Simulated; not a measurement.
# Eu2LuOSn2, LDA: a self-consistent calculation at fixed positions

Program: an electronic-structure code (development build), plane waves with its own PAW datasets. The cell is a crystal's, with a point defect. It was generated, and needn't be a real material.

## Input

Lengths are in Å, energies in eV and positions fractional. Keys for the starting density, mixing and convergence are left out.

```yaml
crystal:
  lattice:
    - [5.036153, 0.080181, -0.059761]
    - [-2.448638, 4.226594, 0.066231]
    - [-0.097929, 0.068781, 7.956211]
  atoms:
    - { symbol: Eu, position: [0.059233, 0.042235, 0.280436] }
    - { symbol: Eu, position: [0.993579, 0.039097, 0.771422] }
    - { symbol: Lu, position: [0.379983, 0.671616, 0.023878] }
    - { symbol: O, position: [0.720215, 0.376416, 0.543417] }
    - { symbol: Sn, position: [0.248872, 0.620854, 0.479677] }
    - { symbol: Sn, position: [0.683085, 0.296035, 0.967117] }
kpoints:
  mp_grid: { grid: [4, 4, 3], shift: [0.0, 0.5, 0.5] }
magnetization:
  spin_polarized: false
scf:
  occupations: { method: methfessel_paxton, width: 0.1383 }
  lower_state_search: "off"
hamiltonian:
  pseudopotentials: { kind: paw }
  xc: lda
basis:
  ecutwfc: 420
```

## Result

- Free energy: -43924.0594 eV per cell, -7320.6766 eV per atom (its zero depends on the PAW datasets)
- Energy extrapolated to zero smearing: -43923.9796 eV per cell
- Valence electrons: 93
- k-points at the start of the run: 24
- Spin: not polarised

Electrons near each atom are the smooth valence density's integral over a sphere (radii in Å: Eu 1.40, Lu 1.40, O 0.95, Sn 1.40). The spheres may overlap, only waves up to 11 Å⁻¹ are summed, and the values aren't ionic charges.

| Atom | Electrons |
|---|---|
| Eu 1 | 14.75 |
| Eu 2 | 14.72 |
| Lu 3 | 22.98 |
| O 4 | 5.32 |
| Sn 5 | 12.21 |
| Sn 6 | 12.50 |

Long-wave Fourier components of the smooth valence density, as its integral over the cell times exp(-iG·r), in electrons:

| h k l | d, Å | Re | Im |
|---|---|---|---|
| 0 0 1 | 7.954 | 16.5 | -0.76 |
| 1 0 0 | 4.398 | 3.95 | -13.7 |
| 1 -1 0 | 4.274 | 0.67 | 17.9 |
| 0 1 0 | 4.264 | -0.05 | 4.85 |
| 0 0 2 | 3.977 | 19.8 | 5.68 |
| 1 0 -1 | 3.869 | -6.39 | -0.31 |
| 1 0 1 | 3.829 | -28.5 | 3.37 |
| 1 -1 -1 | 3.813 | -5.11 | 11.0 |
| 0 1 1 | 3.787 | 4.29 | 5.55 |
| 0 1 -1 | 3.731 | -7.78 | 3.79 |
| 1 -1 1 | 3.719 | -1.73 | 9.08 |
| 1 0 -2 | 2.968 | -32.1 | -14.3 |
| 1 -1 -2 | 2.956 | -37.9 | 7.05 |
| 0 1 2 | 2.934 | -29.1 | 21.8 |

This state isn't known to be the ground state.
